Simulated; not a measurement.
# Se2BiAg, revPBE: a self-consistent calculation at fixed positions

Program: an electronic-structure code (development build), plane waves with its own PAW datasets. The cell is a crystal's, with a point defect. It was generated, and needn't be a real material.

## Input

Lengths are in Å, energies in eV and positions fractional. Keys for the starting density, mixing and convergence are left out.

```yaml
crystal:
  lattice:
    - [1.202302, -4.059128, 0.037209]
    - [-0.036368, 2.247141, -3.549757]
    - [6.010214, 4.175997, 0.106579]
  atoms:
    - { symbol: Se, position: [0.997615, 0.001377, 0.996252] }
    - { symbol: Bi, position: [0.537465, 0.514544, 0.49984] }
    - { symbol: Ag, position: [0.232614, 0.732937, 0.775258] }
    - { symbol: Se, position: [0.749098, 0.251953, 0.227906] }
kpoints:
  mp_grid: { grid: [5, 5, 3], shift: [0.5, 0.0, 0.0] }
magnetization:
  spin_polarized: false
scf:
  occupations: { method: methfessel_paxton, width: 0.1569 }
  lower_state_search: "off"
hamiltonian:
  pseudopotentials: { kind: paw }
  xc: revpbe
basis:
  ecutwfc: 420
```

## Result

- Free energy: -30950.2788 eV per cell, -7737.5697 eV per atom (its zero depends on the PAW datasets)
- Energy extrapolated to zero smearing: -30950.2781 eV per cell
- Valence electrons: 66
- k-points at the start of the run: 38
- Spin: not polarised

Electrons near each atom are the smooth valence density's integral over a sphere (radii in Å: Se 1.40, Bi 1.40, Ag 1.40). The spheres may overlap, only waves up to 11 Å⁻¹ are summed, and the values aren't ionic charges.

| Atom | Electrons |
|---|---|
| Se 1 | 14.81 |
| Bi 2 | 12.71 |
| Ag 3 | 17.94 |
| Se 4 | 14.73 |

Long-wave Fourier components of the smooth valence density, as the integral over the cell of the density times exp(-iG·r), in electrons:

| h k l | d, Å | Re | Im |
|---|---|---|---|
| 0 0 1 | 6.871 | 6.54 | 3.00 |
| 1 -1 -1 | 3.628 | -0.89 | 3.40 |
| 0 1 0 | 3.541 | 1.15 | 2.77 |
| 1 0 0 | 3.535 | 4.52 | 0.28 |
| 1 -1 0 | 3.456 | -4.88 | -1.25 |
| 1 0 -1 | 3.438 | -4.44 | -4.32 |
| 0 0 2 | 3.435 | -3.70 | 1.70 |
| 0 1 1 | 3.360 | -4.71 | -1.37 |
| 1 -1 -2 | 3.007 | 41.1 | -0.20 |
| 0 1 -1 | 2.971 | 41.2 | 0.62 |
| 1 0 1 | 2.914 | 40.8 | -0.41 |
| 1 0 -2 | 2.756 | -4.30 | 2.29 |
| 1 -1 1 | 2.733 | -0.17 | -0.08 |
| 0 1 2 | 2.675 | -1.81 | -0.65 |

This state isn't known to be the ground state.
